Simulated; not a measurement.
# GdO2Rb, r2SCAN with spin-orbit coupling: a self-consistent calculation at fixed positions

Program: an electronic-structure code (development build), plane waves with its own PAW datasets. The cell is strained, with displaced atoms. It was generated, and needn't be a real material.

## Input

Lengths are in Å, energies in eV and positions fractional. Keys for the starting density, mixing and convergence are left out.

```yaml
crystal:
  lattice:
    - [3.416496, 0.081529, -0.008355]
    - [-1.637642, 3.039906, -0.012342]
    - [-1.700082, 0.951037, 6.805616]
  atoms:
    - { symbol: Gd, position: [0.549235, 0.527267, 0.509426], spin: 7, spin_axis: [-0.24016, 0.13435, 0.96139] }
    - { symbol: O, position: [0.171443, 0.742138, 0.696348] }
    - { symbol: O, position: [0.689545, 0.149791, 0.339891] }
    - { symbol: Rb, position: [0.033088, 0.026528, 0.033177] }
kpoints:
  mp_grid: { grid: [6, 6, 3], shift: [0.5, 0.0, 0.0] }
magnetization:
  noncollinear: true
  spin_orbit: true
scf:
  occupations: { method: fermi_dirac, width: 0.078 }
hamiltonian:
  pseudopotentials: { kind: paw_fr }
  xc: r2scan
basis:
  ecutwfc: 500
```

## Result

- Free energy: -13744.1501 eV per cell, -3436.0375 eV per atom (its zero depends on the PAW datasets)
- Energy extrapolated to zero smearing: -13744.1501 eV per cell
- Valence electrons: 39
- k-points at the start of the run: 108
- Spin: spinor wavefunctions
- Total spin moment of the cell: about (-1.7, 0.9, 6.7) μB

Electrons near each atom are the smooth valence density's integral over a sphere (radii in Å: Gd 1.40, O 0.95, Rb 1.40). The spheres may overlap, only waves up to 11 Å⁻¹ are summed, and the values aren't ionic charges. The spin moments are the program's own, under a smooth weight round each atom that overlaps its neighbours', so an atom can show some of a neighbour's spin and they needn't add up to the total.

| Atom | Electrons | Spin moment (x, y, z), μB |
|---|---|---|
| Gd 1 | 16.00 | -1.60, 0.90, 6.41 |
| O 2 | 5.68 | -0.03, 0.02, 0.13 |
| O 3 | 5.75 | -0.05, 0.03, 0.20 |
| Rb 4 | 7.51 | 0.00, 0.00, 0.00 |

Long-wave Fourier components of the smooth valence density, as its integral over the cell times exp(-iG·r), in electrons:

| h k l | d, Å | Re | Im |
|---|---|---|---|
| 0 0 1 | 6.807 | -13.5 | 0.02 |
| 0 0 2 | 3.403 | 9.76 | -1.89 |
| 0 1 0 | 3.048 | -3.67 | 1.96 |
| 1 0 0 | 3.009 | -5.39 | 2.54 |
| 0 1 1 | 2.939 | 5.02 | -5.84 |
| 1 0 -1 | 2.926 | 6.83 | -6.92 |
| 1 -1 -1 | 2.898 | -5.24 | 1.65 |
| 1 -1 0 | 2.815 | 5.37 | -2.31 |
| 0 1 -1 | 2.648 | 18.4 | 1.87 |
| 1 0 1 | 2.606 | 18.6 | -2.33 |
| 1 -1 -2 | 2.538 | 18.5 | 3.22 |
| 1 0 -2 | 2.453 | -0.92 | 5.83 |
| 0 1 2 | 2.446 | -1.27 | 1.29 |
| 1 -1 1 | 2.381 | 0.01 | 0.85 |

This state isn't known to be the ground state.
